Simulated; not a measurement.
# Ni2Se4, a composed functional: a self-consistent calculation at fixed positions

Program: an electronic-structure code (development build), plane waves with its own PAW datasets. The cell is a known structure type with other elements put in, at an estimated volume. It was generated, and needn't be a real material.

## Input

Lengths are in Å, energies in eV and positions fractional. Keys for the starting density, mixing and convergence are left out.

```yaml
crystal:
  lattice:
    - [5.474397, 0.0, 0.0]
    - [0.0, 6.333997, 0.0]
    - [0.0, 0.0, 3.131799]
  atoms:
    - { symbol: Ni, position: [0.0, 0.0, 0.0] }
    - { symbol: Ni, position: [0.5, 0.5, 0.5] }
    - { symbol: Se, position: [0.1634, 0.3723, 0.0] }
    - { symbol: Se, position: [0.8366, 0.6277, 0.0] }
    - { symbol: Se, position: [0.6634, 0.1277, 0.5] }
    - { symbol: Se, position: [0.3366, 0.8723, 0.5] }
kpoints:
  mp_grid: { grid: [4, 3, 6], shift: [0.5, 0.0, 0.0] }
magnetization:
  spin_polarized: false
scf:
  occupations: { method: fermi_dirac, width: 0.023 }
  lower_state_search: "off"
hamiltonian:
  pseudopotentials: { kind: paw }
  xc:
    exchange: { pbe: { weight: 1.0, kappa: 0.717, mu: 0.2532 } }
    correlation: pbe
basis:
  ecutwfc: 420
```

## Result

- Free energy: -33640.2183 eV per cell, -5606.7030 eV per atom (its zero depends on the PAW datasets)
- Energy extrapolated to zero smearing: -33640.2144 eV per cell
- Valence electrons: 100
- k-points at the start of the run: 16
- Spin: not polarised

Electrons near each atom are the smooth valence density's integral over a sphere (radii in Å: Ni 1.38, Se 1.40). The spheres may overlap, only waves up to 11 Å⁻¹ are summed, and the values aren't ionic charges.

| Atom | Electrons |
|---|---|
| Ni 1 | 17.53 |
| Ni 2 | 17.53 |
| Se 3 | 14.96 |
| Se 4 | 14.96 |
| Se 5 | 14.96 |
| Se 6 | 14.96 |

Long-wave Fourier components of the smooth valence density, as its integral over the cell times exp(-iG·r), in electrons:

| h k l | d, Å | Re | Im |
|---|---|---|---|
| 1 1 0 | 4.142 | 12.4 | 0.00 |
| 1 -1 0 | 4.142 | 12.4 | 0.00 |
| 0 2 0 | 3.167 | 26.4 | 0.00 |
| 0 1 1 | 2.807 | -2.42 | 0.00 |
| 0 1 -1 | 2.807 | -2.42 | 0.00 |
| 1 2 0 | 2.741 | 34.9 | 0.00 |
| 1 -2 0 | 2.741 | -34.9 | 0.00 |
| 2 0 0 | 2.737 | 7.03 | 0.00 |
| 1 0 1 | 2.718 | 46.8 | 0.00 |
| 1 0 -1 | 2.718 | 46.8 | 0.00 |
| 2 1 0 | 2.513 | -24.5 | 0.00 |
| 2 -1 0 | 2.513 | 24.5 | 0.00 |
| 1 1 1 | 2.498 | -23.3 | 0.00 |
| 1 1 -1 | 2.498 | -23.3 | 0.00 |

This state isn't known to be the ground state.
